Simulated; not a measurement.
# Sr2Si2, a composed functional: a self-consistent calculation at fixed positions

Program: an electronic-structure code (development build), plane waves with its own PAW datasets. The cell is disordered. It was generated, and needn't be a real material.

## Input

Lengths are in Å, energies in eV and positions fractional. Keys for the starting density, mixing and convergence are left out.

```yaml
crystal:
  lattice:
    - [5.532188, -0.543974, -0.340485]
    - [0.421305, 5.402963, 0.240841]
    - [-0.557518, 1.274722, 3.799068]
  atoms:
    - { symbol: Sr, position: [0.152845, 0.371947, 0.494837] }
    - { symbol: Sr, position: [0.785119, 0.949188, 0.983718] }
    - { symbol: Si, position: [0.704887, 0.543724, 0.645911] }
    - { symbol: Si, position: [0.566996, 0.343344, 0.18989] }
kpoints:
  mp_grid: { grid: [4, 4, 5], shift: [0.0, 0.5, 0.5] }
magnetization:
  spin_polarized: false
scf:
  occupations: { method: gaussian, width: 0.0195 }
  lower_state_search: "off"
hamiltonian:
  pseudopotentials: { kind: paw }
  xc: { exchange: r2scan, correlation: pbe }
basis:
  ecutwfc: 500
```

## Result

- Free energy: -8387.8156 eV per cell, -2096.9539 eV per atom (its zero depends on the PAW datasets)
- Energy extrapolated to zero smearing: -8387.8155 eV per cell
- Valence electrons: 28
- k-points at the start of the run: 40
- Spin: not polarised

Electrons near each atom are the smooth valence density's integral over a sphere (radii in Å: Sr 1.40, Si 1.40). The spheres may overlap, only waves up to 11 Å⁻¹ are summed, and the values aren't ionic charges.

| Atom | Electrons |
|---|---|
| Sr 1 | 8.13 |
| Sr 2 | 8.17 |
| Si 3 | 3.49 |
| Si 4 | 3.44 |

Long-wave Fourier components of the smooth valence density, as its integral over the cell times exp(-iG·r), in electrons:

| h k l | d, Å | Re | Im |
|---|---|---|---|
| 1 0 0 | 5.417 | 2.45 | 5.17 |
| 0 1 0 | 5.083 | -2.30 | -4.46 |
| 1 1 0 | 3.822 | -4.96 | 6.00 |
| 0 0 1 | 3.695 | -0.57 | 0.14 |
| 0 1 1 | 3.656 | 7.69 | 5.02 |
| 1 -1 0 | 3.600 | 5.01 | 7.44 |
| 1 0 -1 | 3.446 | -0.84 | 7.62 |
| 1 -1 -1 | 3.331 | 1.90 | -1.00 |
| 1 1 1 | 2.798 | 4.73 | 3.73 |
| 1 0 1 | 2.768 | -2.50 | 7.72 |
| 2 0 0 | 2.708 | -5.38 | -2.64 |
| 0 1 -1 | 2.590 | 7.35 | 3.45 |
| 0 2 1 | 2.550 | 3.31 | -0.37 |
| 0 2 0 | 2.542 | 2.87 | 6.26 |

This state isn't known to be the ground state.
